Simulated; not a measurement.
# Yb2Cu2Ga6, r2SCAN: a self-consistent calculation at fixed positions

Program: an electronic-structure code (development build), plane waves with its own PAW datasets. The cell matches entry 4507418 of the Crystallography Open Database, at 1.000 times its volume per atom.

## Input

Lengths are in Å, energies in eV and positions fractional. Keys for the starting density, mixing and convergence are left out.

```yaml
crystal:
  lattice:
    - [0.0, 4.161872, 0.0]
    - [5.84437, -2.080936, 0.0]
    - [2.958869, 0.0, -7.775381]
  atoms:
    - { symbol: Yb, position: [0.0, 0.0, 0.5] }
    - { symbol: Yb, position: [0.0, 0.0, 0.0] }
    - { symbol: Cu, position: [0.3893, 0.7786, 0.8058] }
    - { symbol: Cu, position: [0.6107, 0.2214, 0.1942] }
    - { symbol: Ga, position: [0.7504, 0.5008, 0.875] }
    - { symbol: Ga, position: [0.2496, 0.4992, 0.125] }
    - { symbol: Ga, position: [0.25, 0.5, 0.6249] }
    - { symbol: Ga, position: [0.75, 0.5, 0.3751] }
    - { symbol: Ga, position: [0.389, 0.778, 0.3053] }
    - { symbol: Ga, position: [0.611, 0.222, 0.6947] }
kpoints:
  mp_grid: { grid: [5, 4, 3], shift: [0.0, 0.5, 0.0] }
magnetization:
  spin_polarized: false
scf:
  occupations: { method: fermi_dirac, width: 0.0554 }
  lower_state_search: standard
hamiltonian:
  pseudopotentials: { kind: paw }
  xc: r2scan
basis:
  ecutwfc: 500
```

## Result

- Free energy: -63620.0546 eV per cell, -6362.0055 eV per atom (its zero depends on the PAW datasets)
- Energy extrapolated to zero smearing: -63620.0156 eV per cell
- Valence electrons: 164
- k-points at the start of the run: 30
- Spin: not polarised

Electrons near each atom are the smooth valence density's integral over a sphere (radii in Å: Yb 1.40, Cu 1.40, Ga 1.40). The spheres may overlap, only waves up to 11 Å⁻¹ are summed, and the values aren't ionic charges.

| Atom | Electrons |
|---|---|
| Yb 1 | 21.95 |
| Yb 2 | 21.95 |
| Cu 3 | 18.71 |
| Cu 4 | 18.71 |
| Ga 5 | 12.10 |
| Ga 6 | 12.10 |
| Ga 7 | 12.16 |
| Ga 8 | 12.16 |
| Ga 9 | 12.34 |
| Ga 10 | 12.34 |

Long-wave Fourier components of the smooth valence density, as its integral over the cell times exp(-iG·r), in electrons:

| h k l | d, Å | Re | Im |
|---|---|---|---|
| 0 0 1 | 7.775 | 4.19 | 0.00 |
| 0 1 1 | 5.479 | -10.3 | 0.00 |
| 0 1 0 | 5.462 | 6.33 | 0.00 |
| 1 0 0 | 3.889 | -3.19 | 0.00 |
| 1 -1 0 | 3.889 | -3.19 | 0.00 |
| 0 0 2 | 3.888 | -3.13 | 0.00 |
| 0 1 2 | 3.887 | -3.45 | 0.00 |
| 0 1 -1 | 3.869 | 11.5 | 0.00 |
| 1 0 1 | 3.669 | 3.80 | 0.00 |
| 1 -1 -1 | 3.669 | 3.80 | 0.00 |
| 1 0 -1 | 3.314 | -9.71 | 0.00 |
| 1 -1 1 | 3.314 | -9.71 | 0.00 |
| 1 0 2 | 2.942 | 43.3 | 0.00 |
| 1 -1 -2 | 2.942 | 43.3 | 0.00 |

This state isn't known to be the ground state.
